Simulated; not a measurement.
# CsHgBr3, a composed functional: a self-consistent calculation at fixed positions

Program: an electronic-structure code (development build), plane waves with its own PAW datasets. The cell matches entry 1010118 of the Crystallography Open Database, at 0.978 times its volume per atom.

## Input

Lengths are in Å, energies in eV and positions fractional. Keys for the starting density, mixing and convergence are left out.

```yaml
crystal:
  lattice:
    - [5.726891, 0.0, 0.0]
    - [0.0, 5.726891, 0.0]
    - [0.0, 0.0, 5.726891]
  atoms:
    - { symbol: Cs, position: [0.0, 0.0, 0.0] }
    - { symbol: Hg, position: [0.5, 0.5, 0.5] }
    - { symbol: Br, position: [0.0, 0.5, 0.5] }
    - { symbol: Br, position: [0.5, 0.0, 0.5] }
    - { symbol: Br, position: [0.5, 0.5, 0.0] }
kpoints:
  mp_grid: { grid: [2, 2, 2], shift: [0, 0, 0] }
magnetization:
  spin_polarized: false
scf:
  occupations: { method: fermi_dirac }
hamiltonian:
  pseudopotentials: { kind: paw }
  xc: { exchange: pbe, correlation: pbe, exx: { coeff: 0.37 } }
basis:
  ecutwfc: 420
```

## Result

The hybrid ran on the mesh above. Its free energy and density were then corrected to a 3×3×3 mesh, by adding the change that a PBE run showed between the two meshes.

- Free energy: -27853.1929 eV per cell, -5570.6386 eV per atom (its zero depends on the PAW datasets)
- Valence electrons: 50
- k-points at the start of the run: 4
- Spin: not polarised

Electrons near each atom are the smooth valence density's integral over a sphere (radii in Å: Cs 1.40, Hg 1.40, Br 1.40). The spheres may overlap, only waves up to 11 Å⁻¹ are summed, and the values aren't ionic charges.

| Atom | Electrons |
|---|---|
| Cs 1 | 6.67 |
| Hg 2 | 18.25 |
| Br 3 | 6.08 |
| Br 4 | 6.08 |
| Br 5 | 6.08 |

Long-wave Fourier components of the smooth valence density, as its integral over the cell times exp(-iG·r), in electrons:

| h k l | d, Å | Re | Im |
|---|---|---|---|
| 0 0 1 | 5.727 | -16.4 | 0.00 |
| 0 1 0 | 5.727 | -16.4 | 0.00 |
| 1 0 0 | 5.727 | -16.4 | 0.00 |
| 0 1 1 | 4.050 | 15.3 | 0.00 |
| 0 1 -1 | 4.050 | 15.3 | 0.00 |
| 1 0 1 | 4.050 | 15.3 | 0.00 |
| 1 0 -1 | 4.050 | 15.3 | 0.00 |
| 1 1 0 | 4.050 | 15.3 | 0.00 |
| 1 -1 0 | 4.050 | 15.3 | 0.00 |
| 1 1 1 | 3.306 | 0.37 | 0.00 |
| 1 1 -1 | 3.306 | 0.37 | 0.00 |
| 1 -1 1 | 3.306 | 0.37 | 0.00 |
| 1 -1 -1 | 3.306 | 0.37 | 0.00 |
| 0 0 2 | 2.863 | 22.5 | 0.00 |

This state isn't known to be the ground state.
